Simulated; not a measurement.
# O12B4Gd4C, PBE: a self-consistent calculation at fixed positions

Program: an electronic-structure code (development build), plane waves with its own PAW datasets. The cell is a crystal's, with a point defect. It was generated, and needn't be a real material. It carries a charge of +1 e.

## Input

Lengths are in Å, energies in eV and positions fractional. Keys for the starting density, mixing and convergence are left out.

```yaml
crystal:
  lattice:
    - [6.288741, 3.581839, -0.028283]
    - [-2.103509, 3.594417, 0.015478]
    - [2.046935, 3.599067, 8.839883]
  atoms:
    - { symbol: O, position: [0.459495, 0.593219, 0.244891] }
    - { symbol: O, position: [0.950281, 0.099984, 0.254172] }
    - { symbol: O, position: [0.049314, 0.318146, 0.751784] }
    - { symbol: O, position: [0.551187, 0.837156, 0.747299] }
    - { symbol: O, position: [0.232783, 0.382586, 0.256592] }
    - { symbol: O, position: [0.725775, 0.865135, 0.242929] }
    - { symbol: O, position: [0.062459, 0.896684, 0.76016] }
    - { symbol: O, position: [0.550318, 0.412388, 0.745237] }
    - { symbol: O, position: [0.447789, 0.156332, 0.255566] }
    - { symbol: O, position: [0.949648, 0.635531, 0.254301] }
    - { symbol: O, position: [0.277312, 0.106718, 0.754077] }
    - { symbol: O, position: [0.777342, 0.640251, 0.750349] }
    - { symbol: B, position: [0.036959, 0.387841, 0.254691] }
    - { symbol: B, position: [0.54806, 0.880319, 0.246035] }
    - { symbol: B, position: [0.465758, 0.139104, 0.74972] }
    - { symbol: B, position: [0.959706, 0.639523, 0.745255] }
    - { symbol: Gd, position: [0.988455, 0.003602, 0.010643] }
    - { symbol: Gd, position: [0.48957, 0.507051, 0.01228] }
    - { symbol: Gd, position: [0.246185, 0.24143, 0.50139] }
    - { symbol: Gd, position: [0.732566, 0.754489, 0.501025] }
    - { symbol: C, position: [0.703962, 0.323973, 0.277387] }
kpoints:
  mp_grid: { grid: [3, 5, 2], shift: [0.5, 0.5, 0.0] }
magnetization:
  spin_polarized: false
scf:
  occupations: { method: fermi_dirac, width: 0.0412 }
  lower_state_search: "off"
hamiltonian:
  pseudopotentials: { kind: paw }
  xc: pbe
total_charge: 1
basis:
  ecutwfc: 420
```

## Result

- Free energy: -44976.9707 eV per cell, -2141.7605 eV per atom (its zero depends on the PAW datasets)
- Energy extrapolated to zero smearing: -44976.7599 eV per cell
- Valence electrons: 159
- k-points at the start of the run: 16
- Spin: not polarised

Electrons near each atom are the smooth valence density's integral over a sphere (radii in Å: O 0.95, B 1.15, Gd 1.40, C 1.06). The spheres may overlap, only waves up to 11 Å⁻¹ are summed, and the values aren't ionic charges.

| Atom | Electrons |
|---|---|
| O 1 | 5.88 |
| O 2 | 5.88 |
| O 3 | 5.71 |
| O 4 | 5.79 |
| O 5 | 5.81 |
| O 6 | 5.98 |
| O 7 | 5.84 |
| O 8 | 5.94 |
| O 9 | 5.88 |
| O 10 | 6.03 |
| O 11 | 5.84 |
| O 12 | 5.88 |
| B 13 | 6.17 |
| B 14 | 6.03 |
| B 15 | 5.87 |
| B 16 | 5.36 |
| Gd 17 | 15.80 |
| Gd 18 | 15.81 |
| Gd 19 | 15.80 |
| Gd 20 | 15.79 |
| C 21 | 3.18 |

Long-wave Fourier components of the smooth valence density, as the integral over the cell of the density times exp(-iG·r), in electrons:

| h k l | d, Å | Re | Im |
|---|---|---|---|
| 0 0 1 | 8.846 | -0.83 | -5.85 |
| 1 0 0 | 6.716 | -2.82 | 3.62 |
| 1 0 1 | 6.680 | 5.66 | 0.88 |
| 1 0 -1 | 4.589 | -1.99 | -1.25 |
| 1 0 2 | 4.554 | 0.53 | -0.92 |
| 0 0 2 | 4.423 | -20.8 | -2.21 |
| 0 1 1 | 4.060 | -3.76 | 4.91 |
| 0 1 0 | 4.047 | -0.40 | -1.56 |
| 1 -1 0 | 3.628 | 61.8 | 1.31 |
| 2 0 1 | 3.618 | 61.2 | 6.42 |
| 1 1 1 | 3.591 | 62.7 | -0.60 |
| 0 1 2 | 3.413 | 4.00 | 2.08 |
| 0 1 -1 | 3.390 | 2.77 | -1.85 |
| 1 -1 -1 | 3.369 | -15.0 | 0.44 |

This state isn't known to be the ground state. Spin polarisation was switched off, and a magnetic state may lie much lower.
